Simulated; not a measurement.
# Sb8Nb4, a composed functional: a self-consistent calculation at fixed positions

Program: an electronic-structure code (development build), plane waves with its own PAW datasets. The cell is a slab in vacuum. It was generated, and needn't be a real material.

## Input

Lengths are in Å, energies in eV and positions fractional. Keys for the starting density, mixing and convergence are left out.

```yaml
crystal:
  lattice:
    - [3.489872, 0.0, 0.0]
    - [1.822983, -6.889034, 0.0]
    - [0.0, 0.0, 25.9139522]
  atoms:
    - { symbol: Sb, position: [0.809961, 0.867021, 0.45210304] }
    - { symbol: Sb, position: [0.321077, 0.764668, 0.64553646] }
    - { symbol: Sb, position: [0.742998, 0.986152, 0.35055983] }
    - { symbol: Sb, position: [0.298482, 0.875449, 0.54664887] }
    - { symbol: Nb, position: [0.432621, 0.589089, 0.47796909] }
    - { symbol: Nb, position: [0.984064, 0.460848, 0.67199137] }
    - { symbol: Nb, position: [0.103233, 0.291759, 0.32800863] }
    - { symbol: Nb, position: [0.642893, 0.167037, 0.52239357] }
    - { symbol: Sb, position: [0.460779, 0.575491, 0.36191119] }
    - { symbol: Sb, position: [0.016655, 0.443118, 0.55621641] }
    - { symbol: Sb, position: [0.080169, 0.310542, 0.44099943] }
    - { symbol: Sb, position: [0.624277, 0.18137, 0.6356314] }
kpoints:
  mp_grid: { grid: [5, 3, 1], shift: [0.0, 0.0, 0.0] }
magnetization:
  spin_polarized: false
scf:
  occupations: { method: methfessel_paxton, width: 0.0109 }
  lower_state_search: "off"
hamiltonian:
  pseudopotentials: { kind: paw }
  xc:
    exchange: { pbe: { weight: 1.0, kappa: 0.646, mu: 0.2349 } }
    correlation: lyp
efield:
  axis: 3
  dipole_correction: true
basis:
  ecutwfc: 420
```

## Result

- Free energy: -70134.9002 eV per cell, -5844.5750 eV per atom (its zero depends on the PAW datasets)
- Energy extrapolated to zero smearing: -70134.9002 eV per cell
- Valence electrons: 172
- k-points at the start of the run: 8
- Spin: not polarised

Electrons near each atom are the smooth valence density's integral over a sphere (radii in Å: Sb 1.40, Nb 1.40). The spheres may overlap, only waves up to 11 Å⁻¹ are summed, and the values aren't ionic charges.

| Atom | Electrons |
|---|---|
| Sb 1 | 13.46 |
| Sb 2 | 13.24 |
| Sb 3 | 13.22 |
| Sb 4 | 13.49 |
| Nb 5 | 11.70 |
| Nb 6 | 11.29 |
| Nb 7 | 11.32 |
| Nb 8 | 11.62 |
| Sb 9 | 13.24 |
| Sb 10 | 13.41 |
| Sb 11 | 13.37 |
| Sb 12 | 13.25 |

Long-wave Fourier components of the smooth valence density, as its integral over the cell times exp(-iG·r), in electrons:

| h k l | d, Å | Re | Im |
|---|---|---|---|
| 0 0 1 | 25.914 | -131 | -0.69 |
| 0 0 2 | 12.957 | 43.5 | 0.25 |
| 0 0 3 | 8.638 | 21.0 | 1.03 |
| 0 1 0 | 6.889 | -8.59 | -6.75 |
| 0 1 1 | 6.658 | 1.20 | -0.92 |
| 0 1 -1 | 6.658 | 7.97 | 6.76 |
| 0 0 4 | 6.479 | -23.9 | -1.68 |
| 0 1 2 | 6.083 | 3.63 | 5.11 |
| 0 1 -2 | 6.083 | 1.63 | 2.59 |
| 0 1 3 | 5.386 | 0.50 | 0.15 |
| 0 1 -3 | 5.386 | -10.0 | -11.1 |
| 0 0 5 | 5.183 | -13.2 | 0.80 |
| 0 1 4 | 4.719 | -7.65 | -7.79 |
| 0 1 -4 | 4.719 | 8.54 | 9.60 |

This state isn't known to be the ground state.
